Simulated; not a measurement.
# La3Ga, HSE06: a self-consistent calculation at fixed positions

Program: an electronic-structure code (development build), plane waves with its own PAW datasets. The cell is strained, with displaced atoms. It was generated, and needn't be a real material.

## Input

Lengths are in Å, energies in eV and positions fractional. Keys for the starting density, mixing and convergence are left out.

```yaml
crystal:
  lattice:
    - [5.669804, 0.006039, -0.001038]
    - [0.006039, 5.508879, -0.000695]
    - [-0.001038, -0.000695, 5.6179]
  atoms:
    - { symbol: La, position: [0.968931, 0.545172, 0.536883] }
    - { symbol: La, position: [0.531535, 0.990028, 0.481258] }
    - { symbol: La, position: [0.527422, 0.518289, 0.988443] }
    - { symbol: Ga, position: [0.070093, 0.043582, 0.080365] }
kpoints:
  mp_grid: { grid: [2, 2, 2], shift: [0, 0, 0] }
magnetization:
  spin_polarized: false
scf:
  occupations: { method: fermi_dirac }
hamiltonian:
  pseudopotentials: { kind: paw }
  xc: hse06
basis:
  ecutwfc: 420
```

## Result

The hybrid ran on the mesh above. Its free energy and density were then corrected to a 3×3×3 mesh, by adding the change that a PBE run showed between the two meshes.

- Free energy: -22546.3000 eV per cell, -5636.5750 eV per atom (its zero depends on the PAW datasets)
- Valence electrons: 46
- k-points at the start of the run: 8
- Spin: not polarised

Electrons near each atom are the smooth valence density's integral over a sphere (radii in Å: La 1.40, Ga 1.40). The spheres may overlap, only waves up to 11 Å⁻¹ are summed, and the values aren't ionic charges.

| Atom | Electrons |
|---|---|
| La 1 | 8.09 |
| La 2 | 8.09 |
| La 3 | 8.08 |
| Ga 4 | 11.57 |

Long-wave Fourier components of the smooth valence density, as its integral over the cell times exp(-iG·r), in electrons:

| h k l | d, Å | Re | Im |
|---|---|---|---|
| 1 0 0 | 5.670 | 2.72 | -0.47 |
| 0 0 1 | 5.618 | 2.51 | -4.17 |
| 0 1 0 | 5.509 | 3.70 | 0.45 |
| 1 0 -1 | 3.991 | 5.13 | -2.11 |
| 1 0 1 | 3.990 | 0.37 | -8.15 |
| 1 1 0 | 3.955 | 1.98 | -7.18 |
| 1 -1 0 | 3.947 | 5.46 | -3.19 |
| 0 1 -1 | 3.934 | 4.53 | 3.42 |
| 0 1 1 | 3.933 | 1.13 | -10.8 |
| 1 1 -1 | 3.235 | 21.8 | -3.94 |
| 1 1 1 | 3.233 | 16.0 | -11.2 |
| 1 -1 -1 | 3.230 | 20.5 | 3.76 |
| 1 -1 1 | 3.229 | 20.2 | -5.28 |
| 2 0 0 | 2.835 | 15.4 | -8.05 |

This state isn't known to be the ground state.
